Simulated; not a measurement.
# Li4H4Rh, HSE06: a self-consistent calculation at fixed positions

Program: an electronic-structure code (development build), plane waves with its own PAW datasets. The cell is strained, with displaced atoms. It was generated, and needn't be a real material.

## Input

Lengths are in Å, energies in eV and positions fractional. Keys for the starting density, mixing and convergence are left out.

```yaml
crystal:
  lattice:
    - [0.069579, -0.011341, 4.215937]
    - [3.106211, -3.246053, 2.170317]
    - [2.88134, 3.090761, -2.063097]
  atoms:
    - { symbol: Li, position: [0.23377, 0.197749, 0.662464] }
    - { symbol: Li, position: [0.413745, 0.40053, 0.203131] }
    - { symbol: Li, position: [0.811719, 0.835989, 0.388383] }
    - { symbol: Li, position: [0.562321, 0.627475, 0.853057] }
    - { symbol: H, position: [0.277941, 0.761071, 0.336879] }
    - { symbol: H, position: [0.038206, 0.673085, 0.772981] }
    - { symbol: H, position: [0.662739, 0.192488, 0.650686] }
    - { symbol: H, position: [0.912062, 0.372642, 0.181097] }
    - { symbol: Rh, position: [0.029402, 0.982943, 0.022943] }
kpoints:
  mp_grid: { grid: [3, 3, 3], shift: [0, 0, 0] }
magnetization:
  spin_polarized: false
scf:
  occupations: { method: gaussian, width: 0.0157 }
hamiltonian:
  pseudopotentials: { kind: paw }
  xc: hse06
basis:
  ecutwfc: 420
```

## Result

The hybrid ran on the mesh above. Its free energy and density were then corrected to a 5×4×4 mesh, by adding the change that a PBE run showed between the two meshes.

- Free energy: -7290.7302 eV per cell, -810.0811 eV per atom (its zero depends on the PAW datasets)
- Valence electrons: 33
- k-points at the start of the run: 14
- Spin: not polarised

Electrons near each atom are the smooth valence density's integral over a sphere (radii in Å: Li 1.40, H 0.66, Rh 1.40). The spheres may overlap, only waves up to 11 Å⁻¹ are summed, and the values aren't ionic charges.

| Atom | Electrons |
|---|---|
| Li 1 | 2.82 |
| Li 2 | 2.95 |
| Li 3 | 3.00 |
| Li 4 | 2.96 |
| H 5 | 0.70 |
| H 6 | 0.70 |
| H 7 | 0.65 |
| H 8 | 0.66 |
| Rh 9 | 16.47 |

Long-wave Fourier components of the smooth valence density, as its integral over the cell times exp(-iG·r), in electrons:

| h k l | d, Å | Re | Im |
|---|---|---|---|
| 0 1 0 | 4.457 | 11.6 | 1.80 |
| 0 0 1 | 4.238 | 12.1 | -1.84 |
| 1 1 -1 | 3.513 | 10.8 | 0.15 |
| 1 1 0 | 3.501 | 11.3 | 0.27 |
| 1 0 0 | 3.499 | 9.98 | -2.51 |
| 1 0 -1 | 3.390 | 9.40 | -0.34 |
| 0 1 -1 | 3.160 | 7.59 | 2.30 |
| 0 1 1 | 2.990 | 8.50 | 0.33 |
| 1 2 -1 | 2.385 | 12.5 | 0.95 |
| 1 2 0 | 2.343 | 6.45 | 1.66 |
| 1 -1 0 | 2.341 | 12.1 | -2.32 |
| 1 0 1 | 2.308 | 6.83 | -2.86 |
| 1 1 -2 | 2.283 | 6.99 | 0.34 |
| 1 1 1 | 2.274 | 11.8 | -4.11 |

This state isn't known to be the ground state.
